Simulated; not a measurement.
# Tm2Cd4, r2SCAN: a self-consistent calculation at fixed positions

Program: an electronic-structure code (development build), plane waves with its own PAW datasets. The cell is strained, with displaced atoms. It was generated, and needn't be a real material.

## Input

Lengths are in Å, energies in eV and positions fractional. Keys for the starting density, mixing and convergence are left out.

```yaml
crystal:
  lattice:
    - [2.37698, 4.274668, -0.074711]
    - [-2.594213, 4.339752, 3.409019]
    - [2.378711, -4.336002, 3.25031]
  atoms:
    - { symbol: Tm, position: [0.993261, 0.992791, 0.023636] }
    - { symbol: Tm, position: [0.987443, 0.502684, 0.480198] }
    - { symbol: Cd, position: [0.32265, 0.386133, 0.043523] }
    - { symbol: Cd, position: [0.32504, 0.879993, 0.537559] }
    - { symbol: Cd, position: [0.662508, 0.102725, 0.449678] }
    - { symbol: Cd, position: [0.66201, 0.616345, 0.946722] }
kpoints:
  mp_grid: { grid: [4, 4, 4], shift: [0.5, 0.0, 0.0] }
magnetization:
  spin_polarized: false
scf:
  occupations: { method: fermi_dirac }
  lower_state_search: standard
hamiltonian:
  pseudopotentials: { kind: paw }
  xc: r2scan
basis:
  ecutwfc: 500
```

## Result

- Free energy: -58918.5572 eV per cell, -9819.7595 eV per atom (its zero depends on the PAW datasets)
- Energy extrapolated to zero smearing: -58918.2310 eV per cell
- Valence electrons: 126
- k-points at the start of the run: 32
- Spin: not polarised

Electrons near each atom are the smooth valence density's integral over a sphere (radii in Å: Tm 1.40, Cd 1.40). The spheres may overlap, only waves up to 11 Å⁻¹ are summed, and the values aren't ionic charges.

| Atom | Electrons |
|---|---|
| Tm 1 | 20.89 |
| Tm 2 | 20.88 |
| Cd 3 | 18.85 |
| Cd 4 | 18.90 |
| Cd 5 | 18.86 |
| Cd 6 | 18.88 |

Long-wave Fourier components of the smooth valence density, as the integral over the cell of the density times exp(-iG·r), in electrons:

| h k l | d, Å | Re | Im |
|---|---|---|---|
| 0 1 0 | 5.399 | 0.48 | 2.90 |
| 0 0 1 | 5.112 | -0.33 | -5.70 |
| 1 1 -1 | 4.305 | 5.84 | 2.27 |
| 0 1 -1 | 4.276 | 1.63 | 1.36 |
| 1 0 0 | 4.183 | 5.51 | 0.87 |
| 1 0 -1 | 4.000 | 0.74 | 4.16 |
| 1 1 0 | 3.878 | -0.95 | 0.73 |
| 0 1 1 | 3.325 | -19.3 | -3.01 |
| 1 2 -1 | 2.962 | 0.35 | 3.00 |
| 1 -1 0 | 2.931 | 0.20 | 0.22 |
| 1 1 -2 | 2.912 | -2.46 | 9.34 |
| 1 0 1 | 2.792 | -0.17 | -4.68 |
| 0 2 0 | 2.699 | 36.8 | 1.25 |
| 1 -1 -1 | 2.676 | 68.9 | 1.11 |

This state isn't known to be the ground state. Spin polarisation was switched off, and a magnetic state may lie much lower.
